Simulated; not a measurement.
# Cu2Yb2Ge2, r2SCAN: a self-consistent calculation at fixed positions

Program: an electronic-structure code (development build), plane waves with its own PAW datasets. The cell matches entry 1535248 of the Crystallography Open Database, at 1.049 times its volume per atom.

## Input

Lengths are in Å, energies in eV and positions fractional. Keys for the starting density, mixing and convergence are left out.

```yaml
crystal:
  lattice:
    - [2.140966, 3.708257, 0.0]
    - [-2.140966, 3.708257, 0.0]
    - [0.0, 0.0, 7.153151]
  atoms:
    - { symbol: Cu, position: [0.3333, 0.3334, 0.7119] }
    - { symbol: Cu, position: [0.6666, 0.6667, 0.2119] }
    - { symbol: Yb, position: [0.0, 0.0, 0.0] }
    - { symbol: Yb, position: [0.0, 0.0, 0.5] }
    - { symbol: Ge, position: [0.3333, 0.3334, 0.2752] }
    - { symbol: Ge, position: [0.6666, 0.6667, 0.7752] }
kpoints:
  mp_grid: { grid: [5, 5, 3], shift: [0.0, 0.0, 0.0] }
magnetization:
  spin_polarized: false
scf:
  occupations: { method: fermi_dirac }
  lower_state_search: "off"
hamiltonian:
  pseudopotentials: { kind: paw }
  xc: r2scan
basis:
  ecutwfc: 500
```

## Result

- Free energy: -49483.5955 eV per cell, -8247.2659 eV per atom (its zero depends on the PAW datasets)
- Energy extrapolated to zero smearing: -49483.4412 eV per cell
- Valence electrons: 114
- k-points at the start of the run: 24
- Spin: not polarised

Electrons near each atom are the smooth valence density's integral over a sphere (radii in Å: Cu 1.40, Yb 1.40, Ge 1.40). The spheres may overlap, only waves up to 11 Å⁻¹ are summed, and the values aren't ionic charges.

| Atom | Electrons |
|---|---|
| Cu 1 | 18.71 |
| Cu 2 | 18.71 |
| Yb 3 | 22.01 |
| Yb 4 | 22.01 |
| Ge 5 | 13.18 |
| Ge 6 | 13.18 |

Long-wave Fourier components of the smooth valence density, as its integral over the cell times exp(-iG·r), in electrons:

| h k l | d, Å | Re | Im |
|---|---|---|---|
| 0 1 0 | 3.708 | 9.90 | 0.01 |
| 1 0 0 | 3.708 | 9.90 | -0.01 |
| 1 1 0 | 3.708 | 9.92 | 0.00 |
| 0 0 2 | 3.577 | -12.0 | -7.78 |
| 0 1 1 | 3.292 | 8.04 | 9.07 |
| 0 1 -1 | 3.292 | -8.04 | 9.08 |
| 1 0 1 | 3.292 | 8.04 | 9.08 |
| 1 0 -1 | 3.292 | -8.04 | 9.07 |
| 1 1 1 | 3.292 | -8.04 | -9.07 |
| 1 1 -1 | 3.292 | 8.04 | -9.07 |
| 0 1 2 | 2.574 | 50.0 | 3.45 |
| 0 1 -2 | 2.574 | 50.0 | -3.46 |
| 1 0 2 | 2.574 | 50.0 | 3.46 |
| 1 0 -2 | 2.574 | 50.0 | -3.45 |

This state isn't known to be the ground state.
